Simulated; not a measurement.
# I2Li2O4H8, r2SCAN: a self-consistent calculation at fixed positions

Program: an electronic-structure code (development build), plane waves with its own PAW datasets. The cell is disordered. It was generated, and needn't be a real material.

## Input

Lengths are in Å, energies in eV and positions fractional. Keys for the starting density, mixing and convergence are left out.

```yaml
crystal:
  lattice:
    - [6.022397, -0.364213, 0.077781]
    - [-0.232683, 6.263911, 0.234991]
    - [0.441582, -0.839466, 6.13539]
  atoms:
    - { symbol: I, position: [0.942504, 0.388737, 0.930692] }
    - { symbol: I, position: [0.163131, 0.288877, 0.400275] }
    - { symbol: Li, position: [0.004322, 0.855887, 0.685246] }
    - { symbol: Li, position: [0.636001, 0.057932, 0.421194] }
    - { symbol: O, position: [0.733742, 0.485806, 0.562126] }
    - { symbol: O, position: [0.411066, 0.924785, 0.871137] }
    - { symbol: O, position: [0.307718, 0.726989, 0.34056] }
    - { symbol: O, position: [0.929895, 0.795681, 0.182068] }
    - { symbol: H, position: [0.521292, 0.231245, 0.927266] }
    - { symbol: H, position: [0.317001, 0.617732, 0.645298] }
    - { symbol: H, position: [0.658587, 0.664051, 0.341041] }
    - { symbol: H, position: [0.553462, 0.628087, 0.096433] }
    - { symbol: H, position: [0.789032, 0.006168, 0.020353] }
    - { symbol: H, position: [0.596275, 0.754695, 0.654476] }
    - { symbol: H, position: [0.44583, 0.335175, 0.706135] }
    - { symbol: H, position: [0.234013, 0.941855, 0.153608] }
kpoints:
  mp_grid: { grid: [3, 3, 3], shift: [0.0, 0.5, 0.0] }
magnetization:
  spin_polarized: false
scf:
  occupations: { method: methfessel_paxton, width: 0.0178 }
  lower_state_search: "off"
hamiltonian:
  pseudopotentials: { kind: paw }
  xc: r2scan
basis:
  ecutwfc: 500
```

## Result

- Free energy: -17841.6347 eV per cell, -1115.1022 eV per atom (its zero depends on the PAW datasets)
- Energy extrapolated to zero smearing: -17841.6346 eV per cell
- Valence electrons: 72
- k-points at the start of the run: 14
- Spin: not polarised

Electrons near each atom are the smooth valence density's integral over a sphere (radii in Å: I 1.40, Li 1.40, O 0.95, H 0.66). The spheres may overlap, only waves up to 11 Å⁻¹ are summed, and the values aren't ionic charges.

| Atom | Electrons |
|---|---|
| I 1 | 14.85 |
| I 2 | 14.91 |
| Li 3 | 2.18 |
| Li 4 | 2.19 |
| O 5 | 5.29 |
| O 6 | 5.26 |
| O 7 | 5.26 |
| O 8 | 5.27 |
| H 9 | 0.40 |
| H 10 | 0.38 |
| H 11 | 0.37 |
| H 12 | 0.35 |
| H 13 | 0.41 |
| H 14 | 0.39 |
| H 15 | 0.41 |
| H 16 | 0.34 |

Long-wave Fourier components of the smooth valence density, as its integral over the cell times exp(-iG·r), in electrons:

| h k l | d, Å | Re | Im |
|---|---|---|---|
| 0 1 0 | 6.216 | -11.2 | -8.16 |
| 0 0 1 | 6.155 | -2.56 | -4.49 |
| 1 0 0 | 5.985 | 16.1 | -5.37 |
| 0 1 -1 | 4.592 | -0.85 | 5.33 |
| 1 -1 0 | 4.516 | -8.16 | 6.20 |
| 1 0 1 | 4.481 | -2.91 | 5.52 |
| 0 1 1 | 4.184 | 4.74 | 0.90 |
| 1 1 0 | 4.133 | -14.1 | -16.9 |
| 1 0 -1 | 4.123 | 14.9 | 12.4 |
| 1 -1 1 | 3.890 | -10.5 | -13.7 |
| 1 1 -1 | 3.438 | -9.22 | -4.23 |
| 1 -1 -1 | 3.434 | -20.3 | 7.96 |
| 1 1 1 | 3.424 | 7.11 | -2.71 |
| 0 2 0 | 3.108 | -8.16 | 20.4 |

This state isn't known to be the ground state.
